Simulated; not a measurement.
# Au2Rb2C12, r2SCAN: a self-consistent calculation at fixed positions

Program: an electronic-structure code (development build), plane waves with its own PAW datasets. The cell is a known structure type with other elements put in, at an estimated volume. It was generated, and needn't be a real material.

## Input

Lengths are in Å, energies in eV and positions fractional. Keys for the starting density, mixing and convergence are left out.

```yaml
crystal:
  lattice:
    - [0.0, 4.901477, 0.0]
    - [4.672895, -2.450739, 0.0]
    - [1.937996, 0.0, -9.192485]
  atoms:
    - { symbol: Au, position: [0.5, 0.5, 0.5] }
    - { symbol: Au, position: [0.0, 0.5, 0.0] }
    - { symbol: Rb, position: [0.39029, 0.0, 0.25] }
    - { symbol: Rb, position: [0.60971, 0.0, 0.75] }
    - { symbol: C, position: [0.29637, 0.42352, 0.33685] }
    - { symbol: C, position: [0.87285, 0.57648, 0.16315] }
    - { symbol: C, position: [0.70363, 0.57648, 0.66315] }
    - { symbol: C, position: [0.12715, 0.42352, 0.83685] }
    - { symbol: C, position: [0.29432, 0.69816, 0.53766] }
    - { symbol: C, position: [0.59616, 0.30184, 0.96234] }
    - { symbol: C, position: [0.70568, 0.30184, 0.46234] }
    - { symbol: C, position: [0.40384, 0.69816, 0.03766] }
    - { symbol: C, position: [0.19287, 0.15744, 0.609] }
    - { symbol: C, position: [0.03543, 0.84256, 0.891] }
    - { symbol: C, position: [0.80713, 0.84256, 0.391] }
    - { symbol: C, position: [0.96457, 0.15744, 0.109] }
kpoints:
  mp_grid: { grid: [4, 4, 2], shift: [0.0, 0.5, 0.0] }
magnetization:
  spin_polarized: false
scf:
  occupations: { method: fermi_dirac, width: 0.0445 }
  lower_state_search: "off"
hamiltonian:
  pseudopotentials: { kind: paw }
  xc: r2scan
basis:
  ecutwfc: 500
```

## Result

- Free energy: -35827.3668 eV per cell, -2239.2104 eV per atom (its zero depends on the PAW datasets)
- Energy extrapolated to zero smearing: -35827.3290 eV per cell
- Valence electrons: 104
- k-points at the start of the run: 12
- Spin: not polarised

Electrons near each atom are the smooth valence density's integral over a sphere (radii in Å: Au 1.40, Rb 1.40, C 1.06). The spheres may overlap, only waves up to 11 Å⁻¹ are summed, and the values aren't ionic charges.

| Atom | Electrons |
|---|---|
| Au 1 | 20.17 |
| Au 2 | 20.17 |
| Rb 3 | 7.64 |
| Rb 4 | 7.64 |
| C 5 | 3.50 |
| C 6 | 3.50 |
| C 7 | 3.50 |
| C 8 | 3.50 |
| C 9 | 3.52 |
| C 10 | 3.52 |
| C 11 | 3.52 |
| C 12 | 3.52 |
| C 13 | 3.48 |
| C 14 | 3.48 |
| C 15 | 3.48 |
| C 16 | 3.48 |

Long-wave Fourier components of the smooth valence density, as its integral over the cell times exp(-iG·r), in electrons:

| h k l | d, Å | Re | Im |
|---|---|---|---|
| 0 0 2 | 4.596 | 25.1 | 0.00 |
| 0 1 0 | 4.572 | -25.3 | 0.00 |
| 1 -1 0 | 4.320 | -5.24 | 0.00 |
| 1 0 0 | 4.320 | -5.24 | 0.00 |
| 1 0 1 | 4.065 | 27.0 | 0.00 |
| 1 -1 -1 | 4.065 | -27.0 | 0.00 |
| 1 -1 1 | 3.771 | -32.6 | 0.00 |
| 1 0 -1 | 3.771 | 32.6 | 0.00 |
| 0 1 2 | 3.639 | -33.7 | 0.00 |
| 1 -1 -2 | 3.313 | 3.06 | 0.00 |
| 1 0 2 | 3.313 | 3.06 | 0.00 |
| 1 0 -2 | 3.005 | 1.90 | 0.00 |
| 1 -1 2 | 3.005 | 1.90 | 0.00 |
| 0 1 -2 | 2.951 | -29.0 | 0.00 |

This state isn't known to be the ground state.
